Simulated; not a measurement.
# Bi2Cd2I2Se4Cl, PBE with spin-orbit coupling: a self-consistent calculation at fixed positions

Program: an electronic-structure code (development build), plane waves with its own PAW datasets. The cell is a crystal's, with a point defect. It was generated, and needn't be a real material.

## Input

Lengths are in Å, energies in eV and positions fractional. Keys for the starting density, mixing and convergence are left out.

```yaml
crystal:
  lattice:
    - [-0.068686, 4.458706, 0.000373]
    - [7.013051, -2.341254, -0.028976]
    - [0.202933, -0.003472, -10.807701]
  atoms:
    - { symbol: Bi, position: [0.297455, 0.577328, 0.289732] }
    - { symbol: Bi, position: [0.704276, 0.399845, 0.684564] }
    - { symbol: Cd, position: [0.034227, 0.991031, 0.505229] }
    - { symbol: Cd, position: [0.01474, 0.01466, 0.006819] }
    - { symbol: I, position: [0.348299, 0.735244, 0.942678] }
    - { symbol: I, position: [0.567341, 0.255342, 0.059425] }
    - { symbol: Se, position: [0.961002, 0.849956, 0.258668] }
    - { symbol: Se, position: [0.102829, 0.153627, 0.729441] }
    - { symbol: Se, position: [0.372091, 0.706916, 0.558692] }
    - { symbol: Se, position: [0.673893, 0.275898, 0.439745] }
    - { symbol: Cl, position: [0.442231, 0.936866, 0.736306] }
kpoints:
  mp_grid: { grid: [4, 3, 2], shift: [0.0, 0.0, 0.5] }
magnetization:
  noncollinear: true
  spin_orbit: true
scf:
  occupations: { method: fermi_dirac }
hamiltonian:
  pseudopotentials: { kind: paw_fr }
  xc: pbe
basis:
  ecutwfc: 420
```

## Result

- Free energy: -79380.8925 eV per cell, -7216.4448 eV per atom (its zero depends on the PAW datasets)
- Energy extrapolated to zero smearing: -79380.8233 eV per cell
- Valence electrons: 175
- k-points at the start of the run: 12
- Spin: spinor wavefunctions, with every site's spin moment under 0.01 μB

Electrons near each atom are the smooth valence density's integral over a sphere (radii in Å: Bi 1.40, Cd 1.40, I 1.40, Se 1.40, Cl 1.28). The spheres may overlap, only waves up to 11 Å⁻¹ are summed, and the values aren't ionic charges.

| Atom | Electrons |
|---|---|
| Bi 1 | 12.63 |
| Bi 2 | 12.73 |
| Cd 3 | 18.56 |
| Cd 4 | 18.64 |
| I 5 | 15.07 |
| I 6 | 15.13 |
| Se 7 | 14.86 |
| Se 8 | 14.97 |
| Se 9 | 14.81 |
| Se 10 | 14.84 |
| Cl 11 | 6.26 |

Long-wave Fourier components of the smooth valence density, as its integral over the cell times exp(-iG·r), in electrons:

| h k l | d, Å | Re | Im |
|---|---|---|---|
| 0 0 1 | 10.807 | -11.1 | 5.17 |
| 0 1 0 | 6.974 | 29.0 | -0.47 |
| 0 1 1 | 5.922 | 21.1 | 5.25 |
| 0 1 -1 | 5.800 | -3.82 | -5.55 |
| 0 0 2 | 5.403 | 24.8 | -8.72 |
| 0 1 2 | 4.320 | 11.0 | -4.69 |
| 1 -1 0 | 4.285 | 11.8 | -8.17 |
| 0 1 -2 | 4.225 | 31.5 | -0.48 |
| 1 0 0 | 4.207 | 9.84 | -14.2 |
| 1 -1 -1 | 3.993 | 10.6 | 3.24 |
| 1 -1 1 | 3.974 | -4.69 | -4.90 |
| 1 0 1 | 3.930 | 3.94 | -11.1 |
| 1 0 -1 | 3.912 | -10.1 | 0.56 |
| 0 0 3 | 3.602 | 22.7 | -0.58 |

This state isn't known to be the ground state.
